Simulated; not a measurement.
# RbHgN3O6, a composed functional: a self-consistent calculation at fixed positions

Program: an electronic-structure code (development build), plane waves with its own PAW datasets. The cell is a slab in vacuum. It was generated, and needn't be a real material.

## Input

Lengths are in Å, energies in eV and positions fractional. Keys for the starting density, mixing and convergence are left out.

```yaml
crystal:
  lattice:
    - [5.568346, 0.0, 0.0]
    - [0.088985, -5.367568, 0.0]
    - [0.0, 0.0, 21.01818171]
  atoms:
    - { symbol: Rb, position: [0.952378, 0.973367, 0.58626584] }
    - { symbol: Hg, position: [0.484308, 0.498302, 0.46702678] }
    - { symbol: "N", position: [0.448599, 0.503247, 0.59558823] }
    - { symbol: "N", position: [0.485741, 0.979293, 0.47211003] }
    - { symbol: "N", position: [0.982002, 0.492843, 0.47043625] }
    - { symbol: O, position: [0.461992, 0.251048, 0.59255203] }
    - { symbol: O, position: [0.464657, 0.739897, 0.59413079] }
    - { symbol: O, position: [0.206199, 0.983962, 0.46536064] }
    - { symbol: O, position: [0.747749, 0.991275, 0.4648754] }
    - { symbol: O, position: [0.987193, 0.496115, 0.40441177] }
    - { symbol: O, position: [0.967923, 0.461054, 0.53919663] }
kpoints:
  mp_grid: { grid: [3, 4, 1], shift: [0.0, 0.0, 0.0] }
magnetization:
  spin_polarized: false
scf:
  occupations: { method: gaussian, width: 0.0413 }
  lower_state_search: "off"
hamiltonian:
  pseudopotentials: { kind: paw }
  xc: { exchange: r2scan, correlation: pbe }
efield:
  axis: 3
  dipole_correction: true
  amplitude: -0.229
basis:
  ecutwfc: 500
```

## Result

- Free energy: -21642.5869 eV per cell, -1967.5079 eV per atom (its zero depends on the PAW datasets)
- Energy extrapolated to zero smearing: -21642.5769 eV per cell
- Valence electrons: 80
- k-points at the start of the run: 7
- Spin: not polarised

Electrons near each atom are the smooth valence density's integral over a sphere (radii in Å: Rb 1.40, Hg 1.40, N 1.02, O 0.95). The spheres may overlap, only waves up to 11 Å⁻¹ are summed, and the values aren't ionic charges.

| Atom | Electrons |
|---|---|
| Rb 1 | 7.48 |
| Hg 2 | 18.45 |
| N 3 | 5.53 |
| N 4 | 4.69 |
| N 5 | 4.95 |
| O 6 | 5.66 |
| O 7 | 5.81 |
| O 8 | 5.40 |
| O 9 | 5.50 |
| O 10 | 5.53 |
| O 11 | 5.54 |

Long-wave Fourier components of the smooth valence density, as the integral over the cell of the density times exp(-iG·r), in electrons:

| h k l | d, Å | Re | Im |
|---|---|---|---|
| 0 0 1 | 21.018 | -73.0 | 3.52 |
| 0 0 2 | 10.509 | 54.6 | -3.82 |
| 0 0 3 | 7.006 | -30.9 | -0.69 |
| 1 0 0 | 5.568 | -13.1 | -1.80 |
| 1 0 1 | 5.382 | 13.1 | -2.06 |
| 1 0 -1 | 5.382 | 11.3 | 5.03 |
| 0 1 0 | 5.368 | -14.6 | 0.76 |
| 0 0 4 | 5.255 | 9.31 | 9.24 |
| 0 1 1 | 5.201 | 13.3 | 3.04 |
| 0 1 -1 | 5.201 | 13.7 | -4.24 |
| 1 0 2 | 4.920 | -11.1 | 3.72 |
| 1 0 -2 | 4.920 | -8.58 | -5.09 |
| 0 1 2 | 4.780 | -10.3 | -5.75 |
| 0 1 -2 | 4.780 | -10.5 | 6.15 |

This state isn't known to be the ground state.
